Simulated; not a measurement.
# Ho2P2O8, a composed functional: a self-consistent calculation at fixed positions

Program: an electronic-structure code (development build), plane waves with its own PAW datasets. The cell is a known structure type with other elements put in, at an estimated volume. It was generated, and needn't be a real material.

## Input

Lengths are in Å, energies in eV and positions fractional. Keys for the starting density, mixing and convergence are left out.

```yaml
crystal:
  lattice:
    - [-3.478115, 3.478115, 3.045426]
    - [3.478115, -3.478115, 3.045426]
    - [3.478115, 3.478115, -3.045426]
  atoms:
    - { symbol: Ho, position: [0.875, 0.125, 0.75] }
    - { symbol: Ho, position: [0.125, 0.875, 0.25] }
    - { symbol: P, position: [0.625, 0.375, 0.25] }
    - { symbol: P, position: [0.375, 0.625, 0.75] }
    - { symbol: O, position: [0.285, 0.213, 0.072] }
    - { symbol: O, position: [0.213, 0.641, 0.928] }
    - { symbol: O, position: [0.641, 0.213, 0.428] }
    - { symbol: O, position: [0.213, 0.285, 0.572] }
    - { symbol: O, position: [0.715, 0.787, 0.928] }
    - { symbol: O, position: [0.787, 0.715, 0.428] }
    - { symbol: O, position: [0.359, 0.787, 0.572] }
    - { symbol: O, position: [0.787, 0.359, 0.072] }
kpoints:
  mp_grid: { grid: [4, 4, 4], shift: [0.5, 0.5, 0.5] }
magnetization:
  spin_polarized: false
scf:
  occupations: { method: fermi_dirac }
  lower_state_search: "off"
hamiltonian:
  pseudopotentials: { kind: paw }
  xc:
    exchange: { pbe: { weight: 1.0, kappa: 0.508, mu: 0.1202 } }
    correlation: { pbe: { weight: 1.0, beta: 0.0891 } }
basis:
  ecutwfc: 420
```

## Result

- Free energy: -28288.4812 eV per cell, -2357.3734 eV per atom (its zero depends on the PAW datasets)
- Energy extrapolated to zero smearing: -28287.7137 eV per cell
- Valence electrons: 100
- k-points at the start of the run: 11
- Spin: not polarised

Electrons near each atom are the smooth valence density's integral over a sphere (radii in Å: Ho 1.40, P 1.39, O 0.95). The spheres may overlap, only waves up to 11 Å⁻¹ are summed, and the values aren't ionic charges.

| Atom | Electrons |
|---|---|
| Ho 1 | 18.92 |
| Ho 2 | 18.92 |
| P 3 | 8.91 |
| P 4 | 8.91 |
| O 5 | 5.83 |
| O 6 | 5.83 |
| O 7 | 5.83 |
| O 8 | 5.83 |
| O 9 | 5.83 |
| O 10 | 5.83 |
| O 11 | 5.83 |
| O 12 | 5.83 |

Long-wave Fourier components of the smooth valence density, as its integral over the cell times exp(-iG·r), in electrons:

| h k l | d, Å | Re | Im |
|---|---|---|---|
| 0 1 -1 | 4.582 | -15.4 | 0.00 |
| 1 0 0 | 4.582 | 15.4 | 0.00 |
| 0 1 0 | 4.582 | 15.4 | 0.00 |
| 1 0 -1 | 4.582 | 15.4 | 0.00 |
| 1 -1 1 | 3.478 | -40.8 | 0.00 |
| 1 -1 -1 | 3.478 | 40.8 | 0.00 |
| 0 1 1 | 2.771 | 6.68 | 0.00 |
| 0 1 -2 | 2.771 | -6.68 | 0.00 |
| 1 0 1 | 2.771 | -6.68 | 0.00 |
| 1 0 -2 | 2.771 | -6.68 | 0.00 |
| 2 -1 0 | 2.771 | -6.68 | 0.00 |
| 1 -2 0 | 2.771 | -6.68 | 0.00 |
| 1 -2 1 | 2.771 | -6.68 | 0.00 |
| 2 -1 -1 | 2.771 | 6.68 | 0.00 |

This state isn't known to be the ground state.
